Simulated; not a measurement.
# Ta2C, PBE: a self-consistent calculation at fixed positions

Program: an electronic-structure code (development build), plane waves with its own PAW datasets. The cell matches entry 8101059 of the Crystallography Open Database, at 0.979 times its volume per atom.

## Input

Lengths are in Å, energies in eV and positions fractional. Keys for the starting density, mixing and convergence are left out.

```yaml
crystal:
  lattice:
    - [3.083561, 0.0, 0.0]
    - [-1.54178, 2.670444, 0.0]
    - [0.0, 0.0, 4.910823]
  atoms:
    - { symbol: Ta, position: [0.3333, 0.6667, 0.25201] }
    - { symbol: Ta, position: [0.6667, 0.3333, 0.74799] }
    - { symbol: C, position: [0.0, 0.0, 0.0] }
kpoints:
  mp_grid: { grid: [7, 7, 4], shift: [0.0, 0.0, 0.5] }
magnetization:
  spin_polarized: false
scf:
  occupations: { method: fermi_dirac }
  lower_state_search: "off"
hamiltonian:
  pseudopotentials: { kind: paw }
  xc: pbe
basis:
  ecutwfc: 420
```

## Result

- Free energy: -20117.2573 eV per cell, -6705.7524 eV per atom (its zero depends on the PAW datasets)
- Energy extrapolated to zero smearing: -20117.2436 eV per cell
- Valence electrons: 30
- k-points at the start of the run: 56
- Spin: not polarised

Electrons near each atom are the smooth valence density's integral over a sphere (radii in Å: Ta 1.40, C 1.06). The spheres may overlap, only waves up to 11 Å⁻¹ are summed, and the values aren't ionic charges.

| Atom | Electrons |
|---|---|
| Ta 1 | 11.51 |
| Ta 2 | 11.51 |
| C 3 | 4.21 |

Long-wave Fourier components of the smooth valence density, as its integral over the cell times exp(-iG·r), in electrons:

| h k l | d, Å | Re | Im |
|---|---|---|---|
| 0 0 1 | 4.911 | 2.98 | 0.00 |
| 0 1 0 | 2.670 | -3.55 | 0.00 |
| 1 0 0 | 2.670 | -3.55 | 0.00 |
| 1 -1 0 | 2.670 | -3.56 | 0.00 |
| 0 0 2 | 2.455 | -8.01 | 0.00 |
| 1 0 1 | 2.346 | -6.19 | 0.00 |
| 1 0 -1 | 2.346 | 9.75 | 0.00 |
| 0 1 1 | 2.346 | 9.75 | 0.00 |
| 0 1 -1 | 2.346 | -6.19 | 0.00 |
| 1 -1 1 | 2.346 | 9.75 | 0.00 |
| 1 -1 -1 | 2.346 | -6.19 | 0.00 |
| 1 0 2 | 1.808 | 3.72 | 0.00 |
| 1 0 -2 | 1.808 | 3.66 | 0.00 |
| 0 1 2 | 1.808 | 3.66 | 0.00 |

This state isn't known to be the ground state.
